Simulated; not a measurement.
# O10Sr2CsTa3, r2SCAN: a self-consistent calculation at fixed positions

Program: an electronic-structure code (development build), plane waves with its own PAW datasets. The cell is strained, with displaced atoms. It was generated, and needn't be a real material.

## Input

Lengths are in Å, energies in eV and positions fractional. Keys for the starting density, mixing and convergence are left out.

```yaml
crystal:
  lattice:
    - [3.93635331, -0.00858092, 0.00470492]
    - [-0.00858092, 3.93578104, -0.00065225]
    - [0.01874717, -0.00259895, 15.60369675]
  atoms:
    - { symbol: O, position: [0.99657168, 0.49079246, 0.25867419] }
    - { symbol: O, position: [0.50798823, 0.9912133, 0.25754468] }
    - { symbol: O, position: [0.99668655, 0.49428348, 0.7409886] }
    - { symbol: O, position: [0.49760621, 0.01013885, 0.74080063] }
    - { symbol: Sr, position: [0.50432662, 0.49950877, 0.14355923] }
    - { symbol: Sr, position: [0.4978757, 0.4977895, 0.85447511] }
    - { symbol: O, position: [0.00281873, 0.00869986, 0.39682041] }
    - { symbol: O, position: [0.9999774, 0.99440868, 0.60674602] }
    - { symbol: Cs, position: [0.4928195, 0.50657413, 0.50050989] }
    - { symbol: Ta, position: [0.99846569, 0.00860699, 0.28292965] }
    - { symbol: Ta, position: [0.98919829, 0.99216382, 0.71648246] }
    - { symbol: O, position: [0.00059621, 0.99550028, 0.1306568] }
    - { symbol: O, position: [0.98684142, 0.99376655, 0.86939475] }
    - { symbol: O, position: [0.00412329, 0.5099879, 0.99696244] }
    - { symbol: O, position: [0.49345594, 0.0132261, 0.99944181] }
    - { symbol: Ta, position: [0.99665114, 0.99913347, 0.00030028] }
kpoints:
  mp_grid: { grid: [5, 5, 2], shift: [0.0, 0.0, 0.0] }
magnetization:
  spin_polarized: false
scf:
  occupations: { method: fermi_dirac }
  lower_state_search: "off"
hamiltonian:
  pseudopotentials: { kind: paw }
  xc: r2scan
basis:
  ecutwfc: 500
```

## Result

- Free energy: -48339.6702 eV per cell, -3021.2294 eV per atom (its zero depends on the PAW datasets)
- Energy extrapolated to zero smearing: -48339.6702 eV per cell
- Valence electrons: 128
- k-points at the start of the run: 26
- Spin: not polarised

Electrons near each atom are the smooth valence density's integral over a sphere (radii in Å: O 0.95, Sr 1.40, Cs 1.40, Ta 1.40). The spheres may overlap, only waves up to 11 Å⁻¹ are summed, and the values aren't ionic charges.

| Atom | Electrons |
|---|---|
| O 1 | 5.83 |
| O 2 | 5.82 |
| O 3 | 5.83 |
| O 4 | 5.83 |
| Sr 5 | 8.02 |
| Sr 6 | 8.02 |
| O 7 | 5.76 |
| O 8 | 5.84 |
| Cs 9 | 6.68 |
| Ta 10 | 12.01 |
| Ta 11 | 12.21 |
| O 12 | 5.73 |
| O 13 | 5.73 |
| O 14 | 5.85 |
| O 15 | 5.85 |
| Ta 16 | 11.86 |

Long-wave Fourier components of the smooth valence density, as the integral over the cell of the density times exp(-iG·r), in electrons:

| h k l | d, Å | Re | Im |
|---|---|---|---|
| 0 0 1 | 15.604 | 19.9 | 0.32 |
| 0 0 2 | 7.802 | -15.7 | -0.14 |
| 0 0 3 | 5.201 | 12.3 | 0.06 |
| 1 0 0 | 3.936 | 28.8 | 1.08 |
| 0 1 0 | 3.936 | 28.8 | -0.30 |
| 0 0 4 | 3.901 | 24.1 | 0.85 |
| 1 0 1 | 3.819 | 0.38 | 0.34 |
| 0 1 -1 | 3.817 | 1.36 | 0.14 |
| 0 1 1 | 3.816 | 0.15 | -0.01 |
| 1 0 -1 | 3.815 | 0.99 | 0.21 |
| 1 0 2 | 3.518 | -5.62 | -1.20 |
| 0 1 -2 | 3.514 | -6.32 | 0.95 |
| 0 1 2 | 3.514 | -4.94 | 0.31 |
| 1 0 -2 | 3.511 | -5.64 | -1.50 |

This state isn't known to be the ground state.
